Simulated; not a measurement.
# LuNi3, PBE0: a self-consistent calculation at fixed positions

Program: an electronic-structure code (development build), plane waves with its own PAW datasets. The cell is a known structure type with other elements put in, at an estimated volume. It was generated, and needn't be a real material.

## Input

Lengths are in Å, energies in eV and positions fractional. Keys for the starting density, mixing and convergence are left out.

```yaml
crystal:
  lattice:
    - [3.7427, 0.0, 0.0]
    - [0.0, 3.7427, 0.0]
    - [0.0, 0.0, 3.7427]
  atoms:
    - { symbol: Lu, position: [0.0, 0.0, 0.0] }
    - { symbol: Ni, position: [0.0, 0.5, 0.5], spin: 2.0 }
    - { symbol: Ni, position: [0.5, 0.0, 0.5], spin: -2.0 }
    - { symbol: Ni, position: [0.5, 0.5, 0.0], spin: 2.0 }
kpoints:
  mp_grid: { grid: [5, 5, 5], shift: [0, 0, 0] }
magnetization:
  spin_polarized: true
scf:
  occupations: { method: fermi_dirac }
hamiltonian:
  pseudopotentials: { kind: paw }
  xc: pbe0
basis:
  ecutwfc: 420
```

## Result

- Free energy: -32244.4961 eV per cell, -8061.1240 eV per atom (its zero depends on the PAW datasets)
- Energy extrapolated to zero smearing: -32244.4929 eV per cell
- Valence electrons: 79
- k-points at the start of the run: 18
- Spin: collinear
- Total spin moment of the cell: about 0.4 μB

Electrons near each atom are the smooth valence density's integral over a sphere (radii in Å: Lu 1.40, Ni 1.38). The spheres may overlap, only waves up to 11 Å⁻¹ are summed, and the values aren't ionic charges. The spin moments are the program's own, from other spheres that don't overlap.

| Atom | Electrons | Spin moment, μB |
|---|---|---|
| Lu 1 | 23.26 | -0.07 |
| Ni 2 | 17.82 | 0.25 |
| Ni 3 | 17.82 | 0.24 |
| Ni 4 | 17.83 | 0.26 |

Long-wave Fourier components of the smooth valence density, as its integral over the cell times exp(-iG·r), in electrons:

| h k l | d, Å | Re | Im |
|---|---|---|---|
| 0 0 1 | 3.743 | 4.28 | 0.00 |
| 0 1 0 | 3.743 | 4.28 | 0.00 |
| 1 0 0 | 3.743 | 4.28 | 0.00 |
| 0 1 1 | 2.647 | 3.10 | 0.00 |
| 0 1 -1 | 2.647 | 3.10 | 0.00 |
| 1 0 1 | 2.647 | 3.10 | 0.00 |
| 1 0 -1 | 2.647 | 3.10 | 0.00 |
| 1 1 0 | 2.647 | 3.11 | 0.00 |
| 1 -1 0 | 2.647 | 3.11 | 0.00 |
| 1 1 1 | 2.161 | 47.0 | 0.00 |
| 1 1 -1 | 2.161 | 47.0 | 0.00 |
| 1 -1 1 | 2.161 | 47.0 | 0.00 |
| 1 -1 -1 | 2.161 | 47.0 | 0.00 |
| 0 0 2 | 1.871 | 41.5 | 0.00 |

This state isn't known to be the ground state.
